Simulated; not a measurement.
# Ni6Se4, r2SCAN: a self-consistent calculation at fixed positions

Program: an electronic-structure code (development build), plane waves with its own PAW datasets. The cell is strained, with displaced atoms. It was generated, and needn't be a real material.

## Input

Lengths are in Å, energies in eV and positions fractional. Keys for the starting density, mixing and convergence are left out.

```yaml
crystal:
  lattice:
    - [4.378941, -0.095244, -0.038623]
    - [-0.127339, 4.181643, 0.20835]
    - [-0.140028, 0.355772, 8.243252]
  atoms:
    - { symbol: Ni, position: [0.022132, 0.225602, 0.370681] }
    - { symbol: Ni, position: [0.036348, 0.308768, 0.85437] }
    - { symbol: Ni, position: [0.715101, 0.955312, 0.100339] }
    - { symbol: Ni, position: [0.734631, 0.007634, 0.6319] }
    - { symbol: Ni, position: [0.246544, 0.702849, 0.002072] }
    - { symbol: Ni, position: [0.257533, 0.753617, 0.477354] }
    - { symbol: Se, position: [0.247934, 0.296342, 0.125245] }
    - { symbol: Se, position: [0.265864, 0.235281, 0.657152] }
    - { symbol: Se, position: [0.738378, 0.766834, 0.37947] }
    - { symbol: Se, position: [0.802672, 0.708601, 0.876227] }
kpoints:
  mp_grid: { grid: [4, 4, 3], shift: [0.0, 0.5, 0.0] }
magnetization:
  spin_polarized: false
scf:
  occupations: { method: fermi_dirac, width: 0.0169 }
  lower_state_search: "off"
hamiltonian:
  pseudopotentials: { kind: paw }
  xc: r2scan
basis:
  ecutwfc: 500
```

## Result

- Free energy: -56983.1020 eV per cell, -5698.3102 eV per atom (its zero depends on the PAW datasets)
- Energy extrapolated to zero smearing: -56983.0989 eV per cell
- Valence electrons: 172
- k-points at the start of the run: 24
- Spin: not polarised

Electrons near each atom are the smooth valence density's integral over a sphere (radii in Å: Ni 1.38, Se 1.40). The spheres may overlap, only waves up to 11 Å⁻¹ are summed, and the values aren't ionic charges.

| Atom | Electrons |
|---|---|
| Ni 1 | 17.95 |
| Ni 2 | 18.75 |
| Ni 3 | 17.74 |
| Ni 4 | 17.89 |
| Ni 5 | 18.61 |
| Ni 6 | 17.81 |
| Se 7 | 15.84 |
| Se 8 | 15.61 |
| Se 9 | 15.42 |
| Se 10 | 15.78 |

Long-wave Fourier components of the smooth valence density, as its integral over the cell times exp(-iG·r), in electrons:

| h k l | d, Å | Re | Im |
|---|---|---|---|
| 0 0 1 | 8.214 | 3.22 | 3.13 |
| 1 0 0 | 4.373 | 27.5 | -6.81 |
| 0 1 0 | 4.165 | 18.3 | 4.17 |
| 0 0 2 | 4.107 | 24.4 | 5.16 |
| 1 0 -1 | 3.896 | 4.17 | -5.74 |
| 0 1 1 | 3.861 | -6.91 | -0.09 |
| 1 0 1 | 3.825 | 0.62 | 2.43 |
| 0 1 -1 | 3.584 | -21.6 | 6.04 |
| 1 -1 0 | 3.095 | 15.2 | 55.5 |
| 0 1 2 | 3.069 | -16.8 | 8.51 |
| 1 0 -2 | 3.027 | 2.54 | -51.9 |
| 1 -1 -1 | 2.980 | -7.87 | 5.95 |
| 1 0 2 | 2.962 | -12.0 | 15.9 |
| 1 1 0 | 2.943 | -30.7 | 8.18 |

This state isn't known to be the ground state.
